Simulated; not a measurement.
# Nb6Pb2, r2SCANh: a self-consistent calculation at fixed positions

Program: an electronic-structure code (development build), plane waves with its own PAW datasets. The cell is a known structure type with other elements put in, then strained and with its atoms displaced. It was generated, and needn't be a real material.

## Input

Lengths are in Å, energies in eV and positions fractional. Keys for the starting density, mixing and convergence are left out.

```yaml
crystal:
  lattice:
    - [5.176073, 0.001887, 0.038566]
    - [0.001887, 5.178933, -0.015752]
    - [0.038566, -0.015752, 5.195128]
  atoms:
    - { symbol: Nb, position: [0.258704, 0.992613, 0.504375] }
    - { symbol: Nb, position: [0.505919, 0.756615, 0.994608] }
    - { symbol: Nb, position: [0.74551, 0.991092, 0.490628] }
    - { symbol: Nb, position: [0.49234, 0.254403, 0.996896] }
    - { symbol: Nb, position: [0.998757, 0.490899, 0.760998] }
    - { symbol: Nb, position: [0.989468, 0.493328, 0.249592] }
    - { symbol: Pb, position: [0.011188, 0.996937, 0.02364] }
    - { symbol: Pb, position: [0.512856, 0.506333, 0.501413] }
kpoints:
  mp_grid: { grid: [2, 2, 2], shift: [0, 0, 0] }
magnetization:
  spin_polarized: false
scf:
  occupations: { method: fermi_dirac }
hamiltonian:
  pseudopotentials: { kind: paw }
  xc: r2scanh
basis:
  ecutwfc: 500
```

## Result

The hybrid ran on the mesh above. Its free energy and density were then corrected to a 4×4×4 mesh, by adding the change that an r2SCAN run showed between the two meshes.

- Free energy: -51217.8734 eV per cell, -6402.2342 eV per atom (its zero depends on the PAW datasets)
- Valence electrons: 106
- k-points at the start of the run: 8
- Spin: not polarised

Electrons near each atom are the smooth valence density's integral over a sphere (radii in Å: Nb 1.40, Pb 1.40). The spheres may overlap, only waves up to 11 Å⁻¹ are summed, and the values aren't ionic charges.

| Atom | Electrons |
|---|---|
| Nb 1 | 11.59 |
| Nb 2 | 11.61 |
| Nb 3 | 11.62 |
| Nb 4 | 11.58 |
| Nb 5 | 11.57 |
| Nb 6 | 11.62 |
| Pb 7 | 12.61 |
| Pb 8 | 12.61 |

Long-wave Fourier components of the smooth valence density, as its integral over the cell times exp(-iG·r), in electrons:

| h k l | d, Å | Re | Im |
|---|---|---|---|
| 0 0 1 | 5.195 | 0.66 | -1.35 |
| 0 1 0 | 5.179 | 0.14 | 0.69 |
| 1 0 0 | 5.176 | -0.86 | 0.79 |
| 1 0 1 | 3.694 | 3.74 | -3.36 |
| 0 1 -1 | 3.679 | 0.84 | 0.57 |
| 1 1 0 | 3.662 | -0.22 | -3.02 |
| 1 -1 0 | 3.659 | 1.36 | -0.91 |
| 0 1 1 | 3.656 | 0.93 | -2.73 |
| 1 0 -1 | 3.639 | 1.50 | 0.43 |
| 1 -1 1 | 3.013 | 0.29 | -1.40 |
| 1 1 1 | 3.002 | -0.24 | -0.50 |
| 1 1 -1 | 2.985 | -0.91 | 1.59 |
| 1 -1 -1 | 2.971 | 0.51 | 0.70 |
| 0 0 2 | 2.597 | 23.8 | -0.23 |

This state isn't known to be the ground state.
